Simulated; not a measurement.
# Yb4In2Bi4, r2SCAN: a self-consistent calculation at fixed positions

Program: an electronic-structure code (development build), plane waves with its own PAW datasets. The cell is a known structure type with other elements put in, at an estimated volume. It was generated, and needn't be a real material.

## Input

Lengths are in Å, energies in eV and positions fractional. Keys for the starting density, mixing and convergence are left out.

```yaml
crystal:
  lattice:
    - [7.83396486, 0.0, 0.0]
    - [0.0, 7.83396486, 0.0]
    - [0.0, 0.0, 4.68242176]
  atoms:
    - { symbol: Yb, position: [0.17477, 0.67477, 0.5] }
    - { symbol: Yb, position: [0.32523, 0.17477, 0.5] }
    - { symbol: Yb, position: [0.82523, 0.32523, 0.5] }
    - { symbol: Yb, position: [0.67477, 0.82523, 0.5] }
    - { symbol: In, position: [0.0, 0.0, 0.0] }
    - { symbol: In, position: [0.5, 0.5, 0.0] }
    - { symbol: Bi, position: [0.377, 0.877, 0.0] }
    - { symbol: Bi, position: [0.123, 0.377, 0.0] }
    - { symbol: Bi, position: [0.623, 0.123, 0.0] }
    - { symbol: Bi, position: [0.877, 0.623, 0.0] }
kpoints:
  mp_grid: { grid: [3, 3, 4], shift: [0.0, 0.0, 0.0] }
magnetization:
  spin_polarized: false
scf:
  occupations: { method: fermi_dirac, width: 0.1027 }
  lower_state_search: standard
hamiltonian:
  pseudopotentials: { kind: paw }
  xc: r2scan
basis:
  ecutwfc: 500
```

## Result

- Free energy: -116095.9861 eV per cell, -11609.5986 eV per atom (its zero depends on the PAW datasets)
- Energy extrapolated to zero smearing: -116095.7894 eV per cell
- Valence electrons: 182
- k-points at the start of the run: 9
- Spin: not polarised

Electrons near each atom are the smooth valence density's integral over a sphere (radii in Å: Yb 1.40, In 1.40, Bi 1.40). The spheres may overlap, only waves up to 11 Å⁻¹ are summed, and the values aren't ionic charges.

| Atom | Electrons |
|---|---|
| Yb 1 | 22.00 |
| Yb 2 | 22.00 |
| Yb 3 | 22.00 |
| Yb 4 | 22.00 |
| In 5 | 11.45 |
| In 6 | 11.45 |
| Bi 7 | 13.09 |
| Bi 8 | 13.09 |
| Bi 9 | 13.09 |
| Bi 10 | 13.09 |

Long-wave Fourier components of the smooth valence density, as its integral over the cell times exp(-iG·r), in electrons:

| h k l | d, Å | Re | Im |
|---|---|---|---|
| 1 1 0 | 5.539 | -20.6 | 0.00 |
| 1 -1 0 | 5.539 | -20.6 | 0.00 |
| 0 0 1 | 4.682 | -14.7 | 0.00 |
| 0 2 0 | 3.917 | -24.3 | 0.00 |
| 2 0 0 | 3.917 | -24.3 | 0.00 |
| 1 1 1 | 3.576 | 13.0 | 0.00 |
| 1 1 -1 | 3.576 | 13.0 | 0.00 |
| 1 -1 1 | 3.576 | 13.0 | 0.00 |
| 1 -1 -1 | 3.576 | 13.0 | 0.00 |
| 1 2 0 | 3.503 | -25.6 | 0.00 |
| 1 -2 0 | 3.503 | 25.6 | 0.00 |
| 2 1 0 | 3.503 | 25.6 | 0.00 |
| 2 -1 0 | 3.503 | -25.6 | 0.00 |
| 0 2 1 | 3.004 | 54.4 | 0.00 |

This state isn't known to be the ground state.
